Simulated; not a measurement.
# P2Sb2O8, revPBE: a self-consistent calculation at fixed positions

Program: an electronic-structure code (development build), plane waves with its own PAW datasets. The cell is a known structure type with other elements put in, then strained and with its atoms displaced. It was generated, and needn't be a real material. It carries a charge of +1 e.

## Input

Lengths are in Å, energies in eV and positions fractional. Keys for the starting density, mixing and convergence are left out.

```yaml
crystal:
  lattice:
    - [4.654478, 0.014746, -0.021622]
    - [0.0213, 6.485185, 0.007818]
    - [-0.342937, 0.004969, 5.125816]
  atoms:
    - { symbol: P, position: [0.717553, 0.238825, 0.123752] }
    - { symbol: P, position: [0.274858, 0.737785, 0.911454] }
    - { symbol: Sb, position: [0.2097, 0.269769, 0.659891] }
    - { symbol: Sb, position: [0.76367, 0.753478, 0.297786] }
    - { symbol: O, position: [0.802649, 0.25587, 0.817694] }
    - { symbol: O, position: [0.165458, 0.749726, 0.153198] }
    - { symbol: O, position: [0.392275, 0.265343, 0.041211] }
    - { symbol: O, position: [0.6224, 0.752937, 0.94666] }
    - { symbol: O, position: [0.785544, 0.0611, 0.28011] }
    - { symbol: O, position: [0.195096, 0.568157, 0.718925] }
    - { symbol: O, position: [0.209649, 0.950041, 0.714193] }
    - { symbol: O, position: [0.768114, 0.441092, 0.336176] }
kpoints:
  mp_grid: { grid: [4, 3, 4], shift: [0.5, 0.5, 0.5] }
magnetization:
  spin_polarized: false
scf:
  occupations: { method: fermi_dirac, width: 0.05 }
  lower_state_search: "off"
hamiltonian:
  pseudopotentials: { kind: paw }
  xc: revpbe
total_charge: 1
basis:
  ecutwfc: 420
```

## Result

- Free energy: -19051.9408 eV per cell, -1587.6617 eV per atom (its zero depends on the PAW datasets)
- Energy extrapolated to zero smearing: -19051.9244 eV per cell
- Valence electrons: 87
- k-points at the start of the run: 24
- Spin: not polarised

Electrons near each atom are the smooth valence density's integral over a sphere (radii in Å: P 1.39, Sb 1.40, O 0.95). The spheres may overlap, only waves up to 11 Å⁻¹ are summed, and the values aren't ionic charges.

| Atom | Electrons |
|---|---|
| P 1 | 8.99 |
| P 2 | 9.64 |
| Sb 3 | 13.12 |
| Sb 4 | 13.45 |
| O 5 | 5.76 |
| O 6 | 6.11 |
| O 7 | 5.90 |
| O 8 | 5.92 |
| O 9 | 6.06 |
| O 10 | 5.98 |
| O 11 | 5.72 |
| O 12 | 5.74 |

Long-wave Fourier components of the smooth valence density, as the integral over the cell of the density times exp(-iG·r), in electrons:

| h k l | d, Å | Re | Im |
|---|---|---|---|
| 0 1 0 | 6.485 | -1.74 | 0.00 |
| 0 0 1 | 5.124 | 4.73 | -0.19 |
| 1 0 0 | 4.643 | 4.07 | 1.40 |
| 0 1 1 | 4.025 | 16.1 | 2.16 |
| 0 1 -1 | 4.016 | -13.1 | 5.92 |
| 1 1 0 | 3.787 | -5.90 | 1.64 |
| 1 -1 0 | 3.763 | 6.12 | 1.35 |
| 1 0 -1 | 3.570 | -36.4 | -1.76 |
| 1 0 1 | 3.324 | 19.0 | 2.06 |
| 0 2 0 | 3.243 | -26.5 | 2.66 |
| 1 1 -1 | 3.132 | -0.05 | 3.16 |
| 1 -1 -1 | 3.123 | 0.63 | 2.04 |
| 1 1 1 | 2.966 | 13.1 | 3.54 |
| 1 -1 1 | 2.951 | -11.6 | -3.21 |

This state isn't known to be the ground state.
